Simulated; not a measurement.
# Si2Hf2Se2, PBE: a self-consistent calculation at fixed positions

Program: an electronic-structure code (development build), plane waves with its own PAW datasets. The cell is a known structure type with other elements put in, then strained and with its atoms displaced. It was generated, and needn't be a real material.

## Input

Lengths are in Å, energies in eV and positions fractional. Keys for the starting density, mixing and convergence are left out.

```yaml
crystal:
  lattice:
    - [3.599458, -0.005959, -0.070259]
    - [-0.005959, 3.723792, -0.020044]
    - [-0.154531, -0.044086, 8.169632]
  atoms:
    - { symbol: Si, position: [0.030865, 0.987751, 0.005388] }
    - { symbol: Si, position: [0.447141, 0.501074, 0.979314] }
    - { symbol: Hf, position: [0.964818, 0.481908, 0.26369] }
    - { symbol: Hf, position: [0.470981, 0.015309, 0.71003] }
    - { symbol: Se, position: [0.989128, 0.529828, 0.633927] }
    - { symbol: Se, position: [0.533233, 0.085528, 0.389444] }
kpoints:
  mp_grid: { grid: [5, 5, 3], shift: [0.5, 0.5, 0.0] }
magnetization:
  spin_polarized: false
scf:
  occupations: { method: fermi_dirac }
  lower_state_search: "off"
hamiltonian:
  pseudopotentials: { kind: paw }
  xc: pbe
basis:
  ecutwfc: 420
```

## Result

- Free energy: -43656.5926 eV per cell, -7276.0988 eV per atom (its zero depends on the PAW datasets)
- Energy extrapolated to zero smearing: -43656.5629 eV per cell
- Valence electrons: 92
- k-points at the start of the run: 38
- Spin: not polarised

Electrons near each atom are the smooth valence density's integral over a sphere (radii in Å: Si 1.40, Hf 1.40, Se 1.40). The spheres may overlap, only waves up to 11 Å⁻¹ are summed, and the values aren't ionic charges.

| Atom | Electrons |
|---|---|
| Si 1 | 3.47 |
| Si 2 | 3.48 |
| Hf 3 | 24.05 |
| Hf 4 | 24.11 |
| Se 5 | 15.36 |
| Se 6 | 15.39 |

Long-wave Fourier components of the smooth valence density, as its integral over the cell times exp(-iG·r), in electrons:

| h k l | d, Å | Re | Im |
|---|---|---|---|
| 0 0 1 | 8.165 | -22.9 | 1.24 |
| 0 0 2 | 4.082 | -33.2 | -6.10 |
| 0 1 0 | 3.724 | -1.47 | -8.01 |
| 1 0 0 | 3.598 | 0.12 | 3.20 |
| 0 1 -1 | 3.402 | 2.82 | -17.4 |
| 0 1 1 | 3.374 | -8.95 | 25.1 |
| 1 0 -1 | 3.340 | -4.30 | 17.4 |
| 1 0 1 | 3.246 | 12.2 | -22.2 |
| 0 1 -2 | 2.766 | -2.29 | -5.79 |
| 1 0 -2 | 2.752 | -1.11 | 8.87 |
| 0 1 2 | 2.736 | 11.1 | 10.0 |
| 0 0 3 | 2.722 | 29.8 | 1.02 |
| 1 0 2 | 2.649 | -7.73 | -10.6 |
| 1 -1 0 | 2.592 | -48.1 | -11.6 |

This state isn't known to be the ground state.
